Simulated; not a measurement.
# ErFe3, PBE: a self-consistent calculation at fixed positions

Program: an electronic-structure code (development build), plane waves with its own PAW datasets. The cell is a known structure type with other elements put in, at an estimated volume. It was generated, and needn't be a real material.

## Input

Lengths are in Å, energies in eV and positions fractional. Keys for the starting density, mixing and convergence are left out.

```yaml
crystal:
  lattice:
    - [3.87453991, 0.0, 0.0]
    - [0.0, 3.87453991, 0.0]
    - [0.0, 0.0, 3.87453991]
  atoms:
    - { symbol: Er, position: [0.0, 0.0, 0.0] }
    - { symbol: Fe, position: [0.0, 0.5, 0.5] }
    - { symbol: Fe, position: [0.5, 0.0, 0.5] }
    - { symbol: Fe, position: [0.5, 0.5, 0.0] }
kpoints:
  mp_grid: { grid: [5, 5, 5], shift: [0.0, 0.0, 0.0] }
magnetization:
  spin_polarized: true
scf:
  occupations: { method: cold, width: 0.016 }
hamiltonian:
  pseudopotentials: { kind: paw }
  xc: pbe
basis:
  ecutwfc: 420
```

## Result

- Free energy: -25527.4945 eV per cell, -6381.8736 eV per atom (its zero depends on the PAW datasets)
- Energy extrapolated to zero smearing: -25527.4945 eV per cell
- Valence electrons: 70
- k-points at the start of the run: 63 (the crystal's symmetry wasn't imposed)
- Spin: collinear
- Total spin moment of the cell: about 9.4 μB

Electrons near each atom are the smooth valence density's integral over a sphere (radii in Å: Er 1.40, Fe 1.40). The spheres may overlap, only waves up to 11 Å⁻¹ are summed, and the values aren't ionic charges. The spin moments are the program's own, from other spheres that don't overlap.

| Atom | Electrons | Spin moment, μB |
|---|---|---|
| Er 1 | 20.40 | 2.58 |
| Fe 2 | 15.67 | 2.40 |
| Fe 3 | 15.67 | 2.40 |
| Fe 4 | 15.67 | 2.40 |

Long-wave Fourier components of the smooth valence density, as its integral over the cell times exp(-iG·r), in electrons:

| h k l | d, Å | Re | Im |
|---|---|---|---|
| 0 0 1 | 3.874 | 3.82 | 0.00 |
| 0 1 0 | 3.874 | 3.82 | 0.00 |
| 1 0 0 | 3.874 | 3.82 | 0.00 |
| 0 1 1 | 2.740 | 2.78 | 0.00 |
| 0 1 -1 | 2.740 | 2.77 | 0.00 |
| 1 0 1 | 2.740 | 2.78 | 0.00 |
| 1 0 -1 | 2.740 | 2.77 | 0.00 |
| 1 1 0 | 2.740 | 2.78 | 0.00 |
| 1 -1 0 | 2.740 | 2.77 | 0.00 |
| 1 1 1 | 2.237 | 39.2 | 0.00 |
| 1 1 -1 | 2.237 | 39.2 | 0.00 |
| 1 -1 1 | 2.237 | 39.2 | 0.00 |
| 1 -1 -1 | 2.237 | 39.2 | 0.00 |
| 0 0 2 | 1.937 | 34.1 | 0.00 |

This state isn't known to be the ground state. An open f shell has many self-consistent states, and a run often ends in a higher one.
